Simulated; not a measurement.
# CuMo, r2SCAN: a self-consistent calculation at fixed positions

Program: an electronic-structure code (development build), plane waves with its own PAW datasets. The cell is a known structure type with other elements put in, at an estimated volume. It was generated, and needn't be a real material.

## Input

Lengths are in Å, energies in eV and positions fractional. Keys for the starting density, mixing and convergence are left out.

```yaml
crystal:
  lattice:
    - [0.0, 2.49094129, 2.49094129]
    - [2.49094129, 0.0, 2.49094129]
    - [2.49094129, 2.49094129, 0.0]
  atoms:
    - { symbol: Cu, position: [0.0, 0.0, 0.0] }
    - { symbol: Mo, position: [0.25, 0.25, 0.25] }
kpoints:
  mp_grid: { grid: [6, 6, 6], shift: [0.0, 0.0, 0.0] }
magnetization:
  spin_polarized: false
scf:
  occupations: { method: fermi_dirac }
  lower_state_search: "off"
hamiltonian:
  pseudopotentials: { kind: paw }
  xc: r2scan
basis:
  ecutwfc: 500
```

## Result

- Free energy: -11593.8901 eV per cell, -5796.9450 eV per atom (its zero depends on the PAW datasets)
- Energy extrapolated to zero smearing: -11593.8654 eV per cell
- Valence electrons: 33
- k-points at the start of the run: 16
- Spin: not polarised

Electrons near each atom are the smooth valence density's integral over a sphere (radii in Å: Cu 1.40, Mo 1.40). The spheres may overlap, only waves up to 11 Å⁻¹ are summed, and the values aren't ionic charges.

| Atom | Electrons |
|---|---|
| Cu 1 | 20.18 |
| Mo 2 | 13.20 |

Long-wave Fourier components of the smooth valence density, as its integral over the cell times exp(-iG·r), in electrons:

| h k l | d, Å | Re | Im |
|---|---|---|---|
| 0 0 1 | 2.876 | 14.2 | -7.33 |
| 0 1 0 | 2.876 | 14.2 | -7.33 |
| 1 0 0 | 2.876 | 14.2 | -7.33 |
| 1 1 1 | 2.876 | 14.2 | 7.33 |
| 0 1 1 | 2.491 | 6.96 | 0.00 |
| 1 0 1 | 2.491 | 6.96 | 0.00 |
| 1 1 0 | 2.491 | 6.96 | 0.00 |
| 0 1 -1 | 1.761 | 13.5 | 0.00 |
| 1 0 -1 | 1.761 | 13.5 | 0.00 |
| 1 1 2 | 1.761 | 13.5 | 0.00 |
| 1 2 1 | 1.761 | 13.5 | 0.00 |
| 1 -1 0 | 1.761 | 13.5 | 0.00 |
| 2 1 1 | 1.761 | 13.5 | 0.00 |
| 0 1 2 | 1.502 | 8.47 | 2.18 |

This state isn't known to be the ground state.
